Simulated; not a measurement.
# Ag4O4Ni2, PBE: a self-consistent calculation at fixed positions

Program: an electronic-structure code (development build), plane waves with its own PAW datasets. The cell is a slab in vacuum. It was generated, and needn't be a real material.

## Input

Lengths are in Å, energies in eV and positions fractional. Keys for the starting density, mixing and convergence are left out.

```yaml
crystal:
  lattice:
    - [8.255845, 0.0, 0.0]
    - [0.281906, -2.971872, 0.0]
    - [0.0, 0.0, 21.5925007]
  atoms:
    - { symbol: Ag, position: [0.621203, 0.52407, 0.46348587] }
    - { symbol: Ag, position: [0.610011, 0.095675, 0.58654315] }
    - { symbol: Ag, position: [0.357879, 0.080469, 0.41177456] }
    - { symbol: Ag, position: [0.338024, 0.70019, 0.53538601] }
    - { symbol: O, position: [0.114802, 0.270546, 0.48417639] }
    - { symbol: O, position: [0.101195, 0.86524, 0.60634481] }
    - { symbol: O, position: [0.869645, 0.32509, 0.39365519] }
    - { symbol: O, position: [0.854826, 0.919128, 0.51411542] }
    - { symbol: Ni, position: [0.991588, 0.791303, 0.43948735] }
    - { symbol: Ni, position: [0.976857, 0.401539, 0.55965924] }
kpoints:
  mp_grid: { grid: [3, 6, 1], shift: [0.5, 0.0, 0.0] }
magnetization:
  spin_polarized: false
scf:
  occupations: { method: cold, width: 0.097 }
  lower_state_search: "off"
hamiltonian:
  pseudopotentials: { kind: paw }
  xc: pbe
efield:
  axis: 3
  dipole_correction: true
  amplitude: -0.196
basis:
  ecutwfc: 420
```

## Result

- Free energy: -44301.3216 eV per cell, -4430.1322 eV per atom (its zero depends on the PAW datasets)
- Energy extrapolated to zero smearing: -44301.3146 eV per cell
- Valence electrons: 136
- k-points at the start of the run: 10
- Spin: not polarised

Electrons near each atom are the smooth valence density's integral over a sphere (radii in Å: Ag 1.40, O 0.95, Ni 1.38). The spheres may overlap, only waves up to 11 Å⁻¹ are summed, and the values aren't ionic charges.

| Atom | Electrons |
|---|---|
| Ag 1 | 17.90 |
| Ag 2 | 17.87 |
| Ag 3 | 17.88 |
| Ag 4 | 17.89 |
| O 5 | 5.52 |
| O 6 | 5.39 |
| O 7 | 5.39 |
| O 8 | 5.52 |
| Ni 9 | 17.67 |
| Ni 10 | 17.62 |

Long-wave Fourier components of the smooth valence density, as the integral over the cell of the density times exp(-iG·r), in electrons:

| h k l | d, Å | Re | Im |
|---|---|---|---|
| 0 0 1 | 21.593 | -123 | -0.41 |
| 0 0 2 | 10.796 | 89.3 | 0.62 |
| 1 0 0 | 8.219 | 3.49 | -0.44 |
| 1 0 1 | 7.681 | -6.83 | 0.20 |
| 1 0 -1 | 7.681 | -0.01 | 0.51 |
| 0 0 3 | 7.197 | -45.1 | -0.52 |
| 1 0 2 | 6.540 | 8.45 | 0.08 |
| 1 0 -2 | 6.540 | -2.02 | -0.37 |
| 1 0 3 | 5.415 | -7.16 | -0.17 |
| 1 0 -3 | 5.415 | 1.46 | 0.06 |
| 0 0 4 | 5.398 | 3.54 | 0.14 |
| 1 0 4 | 4.512 | 2.40 | -0.13 |
| 1 0 -4 | 4.512 | 1.84 | 0.31 |
| 0 0 5 | 4.319 | 25.6 | 0.36 |

This state isn't known to be the ground state. Spin polarisation was switched off, and a magnetic state may lie much lower.
